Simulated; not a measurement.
# ScPt, r2SCAN: a self-consistent calculation at fixed positions

Program: an electronic-structure code (development build), plane waves with its own PAW datasets. The cell is a known structure type with other elements put in, at an estimated volume. It was generated, and needn't be a real material.

## Input

Lengths are in Å, energies in eV and positions fractional. Keys for the starting density, mixing and convergence are left out.

```yaml
crystal:
  lattice:
    - [0.0, 2.526908, 2.526908]
    - [2.526908, 0.0, 2.526908]
    - [2.526908, 2.526908, 0.0]
  atoms:
    - { symbol: Sc, position: [0.0, 0.0, 0.0] }
    - { symbol: Pt, position: [0.5, 0.5, 0.5] }
kpoints:
  mp_grid: { grid: [6, 6, 6], shift: [0.0, 0.0, 0.0] }
magnetization:
  spin_polarized: false
scf:
  occupations: { method: fermi_dirac }
  lower_state_search: "off"
hamiltonian:
  pseudopotentials: { kind: paw }
  xc: r2scan
basis:
  ecutwfc: 500
```

## Result

- Free energy: -14678.8087 eV per cell, -7339.4044 eV per atom (its zero depends on the PAW datasets)
- Energy extrapolated to zero smearing: -14678.7948 eV per cell
- Valence electrons: 29
- k-points at the start of the run: 16
- Spin: not polarised

Electrons near each atom are the smooth valence density's integral over a sphere (radii in Å: Sc 1.40, Pt 1.40). The spheres may overlap, only waves up to 11 Å⁻¹ are summed, and the values aren't ionic charges.

| Atom | Electrons |
|---|---|
| Sc 1 | 10.18 |
| Pt 2 | 17.43 |

Long-wave Fourier components of the smooth valence density, as the integral over the cell of the density times exp(-iG·r), in electrons:

| h k l | d, Å | Re | Im |
|---|---|---|---|
| 0 0 1 | 2.918 | -4.45 | 0.00 |
| 0 1 0 | 2.918 | -4.45 | 0.00 |
| 1 0 0 | 2.918 | -4.45 | 0.00 |
| 1 1 1 | 2.918 | -4.45 | 0.00 |
| 0 1 1 | 2.527 | 14.4 | 0.00 |
| 1 0 1 | 2.527 | 14.4 | 0.00 |
| 1 1 0 | 2.527 | 14.4 | 0.00 |
| 0 1 -1 | 1.787 | 8.55 | 0.00 |
| 1 0 -1 | 1.787 | 8.55 | 0.00 |
| 1 1 2 | 1.787 | 8.55 | 0.00 |
| 1 2 1 | 1.787 | 8.55 | 0.00 |
| 1 -1 0 | 1.787 | 8.55 | 0.00 |
| 2 1 1 | 1.787 | 8.55 | 0.00 |
| 1 1 -1 | 1.524 | -0.97 | 0.00 |

This state isn't known to be the ground state.
